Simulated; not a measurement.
# B4Ir4, PBE: a self-consistent calculation at fixed positions

Program: an electronic-structure code (development build), plane waves with its own PAW datasets. The cell is a known structure type with other elements put in, at an estimated volume. It was generated, and needn't be a real material.

## Input

Lengths are in Å, energies in eV and positions fractional. Keys for the starting density, mixing and convergence are left out.

```yaml
crystal:
  lattice:
    - [4.952733, 0.0, 0.0]
    - [0.0, 2.861322, 0.0]
    - [0.0, 0.0, 5.589869]
  atoms:
    - { symbol: B, position: [0.19, 0.25, 0.57] }
    - { symbol: B, position: [0.31, 0.75, 0.07] }
    - { symbol: B, position: [0.69, 0.25, 0.93] }
    - { symbol: B, position: [0.81, 0.75, 0.43] }
    - { symbol: Ir, position: [0.005, 0.25, 0.2], spin: 1, spin_axis: [-0.54819, 0.42408, 0.72086] }
    - { symbol: Ir, position: [0.495, 0.75, 0.7], spin: 1, spin_axis: [0.54003, 0.69069, -0.48096] }
    - { symbol: Ir, position: [0.505, 0.25, 0.3], spin: 1, spin_axis: [0.02257, 0.16682, 0.98573] }
    - { symbol: Ir, position: [0.995, 0.75, 0.8], spin: 1, spin_axis: [-0.13225, 0.89457, 0.42691] }
kpoints:
  mp_grid: { grid: [4, 6, 3], shift: [0.5, 0.5, 0.0] }
magnetization:
  noncollinear: true
  spin_orbit: false
scf:
  occupations: { method: fermi_dirac }
hamiltonian:
  pseudopotentials: { kind: paw }
  xc: pbe
basis:
  ecutwfc: 420
```

## Result

- Free energy: -48363.9988 eV per cell, -6045.4998 eV per atom (its zero depends on the PAW datasets)
- Energy extrapolated to zero smearing: -48363.9374 eV per cell
- Valence electrons: 80
- k-points at the start of the run: 36
- Spin: spinor wavefunctions, with every site's spin moment under 0.01 μB

Electrons near each atom are the smooth valence density's integral over a sphere (radii in Å: B 1.15, Ir 1.40). The spheres may overlap, only waves up to 11 Å⁻¹ are summed, and the values aren't ionic charges.

| Atom | Electrons |
|---|---|
| B 1 | 3.31 |
| B 2 | 3.31 |
| B 3 | 3.31 |
| B 4 | 3.31 |
| Ir 5 | 16.78 |
| Ir 6 | 16.78 |
| Ir 7 | 16.78 |
| Ir 8 | 16.78 |

Long-wave Fourier components of the smooth valence density, as its integral over the cell times exp(-iG·r), in electrons:

| h k l | d, Å | Re | Im |
|---|---|---|---|
| 1 0 1 | 3.707 | 12.1 | 0.00 |
| 1 0 -1 | 3.707 | 12.1 | 0.00 |
| 0 0 2 | 2.795 | -26.8 | 0.00 |
| 0 1 1 | 2.547 | -29.7 | 0.00 |
| 0 1 -1 | 2.547 | 29.7 | 0.00 |
| 2 0 0 | 2.476 | 28.9 | 0.00 |
| 1 0 2 | 2.434 | -3.06 | 0.00 |
| 1 0 -2 | 2.434 | 3.06 | 0.00 |
| 1 1 1 | 2.265 | 2.25 | 0.00 |
| 1 1 -1 | 2.265 | 2.25 | 0.00 |
| 1 -1 1 | 2.265 | -2.25 | 0.00 |
| 1 -1 -1 | 2.265 | -2.25 | 0.00 |
| 2 0 1 | 2.264 | -0.78 | 0.00 |
| 2 0 -1 | 2.264 | 0.78 | 0.00 |

This state isn't known to be the ground state.
